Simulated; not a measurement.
# Cr5N5, PBE: a self-consistent calculation at fixed positions

Program: an electronic-structure code (development build), plane waves with its own PAW datasets. The cell is a slab in vacuum. It was generated, and needn't be a real material.

## Input

Lengths are in Å, energies in eV and positions fractional. Keys for the starting density, mixing and convergence are left out.

```yaml
crystal:
  lattice:
    - [2.922983, 0.0, 0.0]
    - [-1.480575, 2.556808, 0.0]
    - [0.0, 0.0, 27.71619595]
  atoms:
    - { symbol: Cr, position: [0.068153, 0.899065, 0.30667989] }
    - { symbol: Cr, position: [0.448533, 0.647287, 0.39641183] }
    - { symbol: Cr, position: [0.817249, 0.348341, 0.4774565] }
    - { symbol: Cr, position: [0.111922, 0.084945, 0.56438035] }
    - { symbol: Cr, position: [0.462148, 0.716426, 0.65236457] }
    - { symbol: "N", position: [0.714222, 0.268608, 0.3485727] }
    - { symbol: "N", position: [0.117051, 0.031638, 0.4371482] }
    - { symbol: "N", position: [0.442182, 0.675167, 0.52474819] }
    - { symbol: "N", position: [0.823632, 0.370084, 0.60843495] }
    - { symbol: "N", position: [0.176776, 0.093255, 0.69332011] }
kpoints:
  mp_grid: { grid: [7, 7, 1], shift: [0.5, 0.0, 0.0] }
magnetization:
  spin_polarized: false
scf:
  occupations: { method: methfessel_paxton, width: 0.0444 }
  lower_state_search: "off"
hamiltonian:
  pseudopotentials: { kind: paw }
  xc: pbe
efield:
  axis: 3
  dipole_correction: true
basis:
  ecutwfc: 420
```

## Result

- Free energy: -18807.3812 eV per cell, -1880.7381 eV per atom (its zero depends on the PAW datasets)
- Energy extrapolated to zero smearing: -18807.3811 eV per cell
- Valence electrons: 95
- k-points at the start of the run: 25
- Spin: not polarised

Electrons near each atom are the smooth valence density's integral over a sphere (radii in Å: Cr 1.40, N 1.02). The spheres may overlap, only waves up to 11 Å⁻¹ are summed, and the values aren't ionic charges.

| Atom | Electrons |
|---|---|
| Cr 1 | 13.47 |
| Cr 2 | 14.06 |
| Cr 3 | 14.11 |
| Cr 4 | 14.32 |
| Cr 5 | 14.02 |
| N 6 | 4.91 |
| N 7 | 5.07 |
| N 8 | 5.01 |
| N 9 | 4.98 |
| N 10 | 4.60 |

Long-wave Fourier components of the smooth valence density, as its integral over the cell times exp(-iG·r), in electrons:

| h k l | d, Å | Re | Im |
|---|---|---|---|
| 0 0 1 | 27.716 | -68.5 | -3.97 |
| 0 0 2 | 13.858 | 15.0 | 1.82 |
| 0 0 3 | 9.239 | 17.5 | 2.83 |
| 0 0 4 | 6.929 | -12.2 | -2.12 |
| 0 0 5 | 5.543 | -6.34 | -3.72 |
| 0 0 6 | 4.619 | 9.43 | 5.89 |
| 0 0 7 | 3.959 | 3.11 | 0.37 |
| 0 0 8 | 3.465 | -11.5 | -7.79 |
| 0 0 9 | 3.080 | 5.75 | 4.98 |
| 0 0 10 | 2.772 | 4.18 | 9.23 |
| 0 1 0 | 2.557 | 3.73 | 4.01 |
| 0 1 1 | 2.546 | 3.02 | -0.35 |
| 0 1 -1 | 2.546 | -2.09 | 2.00 |
| 1 -1 0 | 2.546 | 6.18 | 4.22 |

This state isn't known to be the ground state.
